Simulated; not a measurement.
# Sb3Sn4, a composed functional: a self-consistent calculation at fixed positions

Program: an electronic-structure code (development build), plane waves with its own PAW datasets. The cell is a slab in vacuum. It was generated, and needn't be a real material.

## Input

Lengths are in Å, energies in eV and positions fractional. Keys for the starting density, mixing and convergence are left out.

```yaml
crystal:
  lattice:
    - [4.050538, 0.0, 0.0]
    - [-1.981455, 3.564684, 0.0]
    - [0.0, 0.0, 27.78196371]
  atoms:
    - { symbol: Sb, position: [0.751616, 0.279343, 0.62120418] }
    - { symbol: Sn, position: [0.032972, 0.917664, 0.37027697] }
    - { symbol: Sn, position: [0.723394, 0.262688, 0.44178713] }
    - { symbol: Sn, position: [0.077178, 0.914979, 0.56520157] }
    - { symbol: Sn, position: [0.421223, 0.645838, 0.69404611] }
    - { symbol: Sb, position: [0.385992, 0.58478, 0.3059539] }
    - { symbol: Sb, position: [0.442678, 0.649196, 0.49713693] }
kpoints:
  mp_grid: { grid: [5, 5, 1], shift: [0.5, 0.5, 0.0] }
magnetization:
  spin_polarized: false
scf:
  occupations: { method: fermi_dirac, width: 0.0609 }
  lower_state_search: "off"
hamiltonian:
  pseudopotentials: { kind: paw }
  xc: { exchange: { pbe: 0.77, rpbe: 0.23 }, correlation: lyp }
efield:
  axis: 3
  dipole_correction: true
  amplitude: -0.022
basis:
  ecutwfc: 420
```

## Result

- Free energy: -43535.2459 eV per cell, -6219.3208 eV per atom (its zero depends on the PAW datasets)
- Energy extrapolated to zero smearing: -43535.2302 eV per cell
- Valence electrons: 101
- k-points at the start of the run: 13
- Spin: not polarised

Electrons near each atom are the smooth valence density's integral over a sphere (radii in Å: Sb 1.40, Sn 1.40). The spheres may overlap, only waves up to 11 Å⁻¹ are summed, and the values aren't ionic charges.

| Atom | Electrons |
|---|---|
| Sb 1 | 13.26 |
| Sn 2 | 12.28 |
| Sn 3 | 12.37 |
| Sn 4 | 12.37 |
| Sn 5 | 12.07 |
| Sb 6 | 13.01 |
| Sb 7 | 13.33 |

Long-wave Fourier components of the smooth valence density, as its integral over the cell times exp(-iG·r), in electrons:

| h k l | d, Å | Re | Im |
|---|---|---|---|
| 0 0 1 | 27.782 | -70.8 | -0.48 |
| 0 0 2 | 13.891 | 12.3 | -0.68 |
| 0 0 3 | 9.261 | 18.4 | 2.64 |
| 0 0 4 | 6.946 | -7.59 | -2.76 |
| 0 0 5 | 5.556 | -11.1 | -0.27 |
| 0 0 6 | 4.630 | 8.74 | 4.88 |
| 0 0 7 | 3.969 | 5.45 | -8.14 |
| 0 1 0 | 3.565 | -6.83 | 10.8 |
| 1 0 0 | 3.540 | -9.29 | -1.55 |
| 0 1 1 | 3.536 | 3.14 | -4.82 |
| 0 1 -1 | 3.536 | -2.99 | -3.32 |
| 1 0 1 | 3.512 | -3.05 | -6.23 |
| 1 0 -1 | 3.512 | 7.94 | -0.17 |
| 1 -1 0 | 3.503 | 0.23 | 10.2 |

This state isn't known to be the ground state.
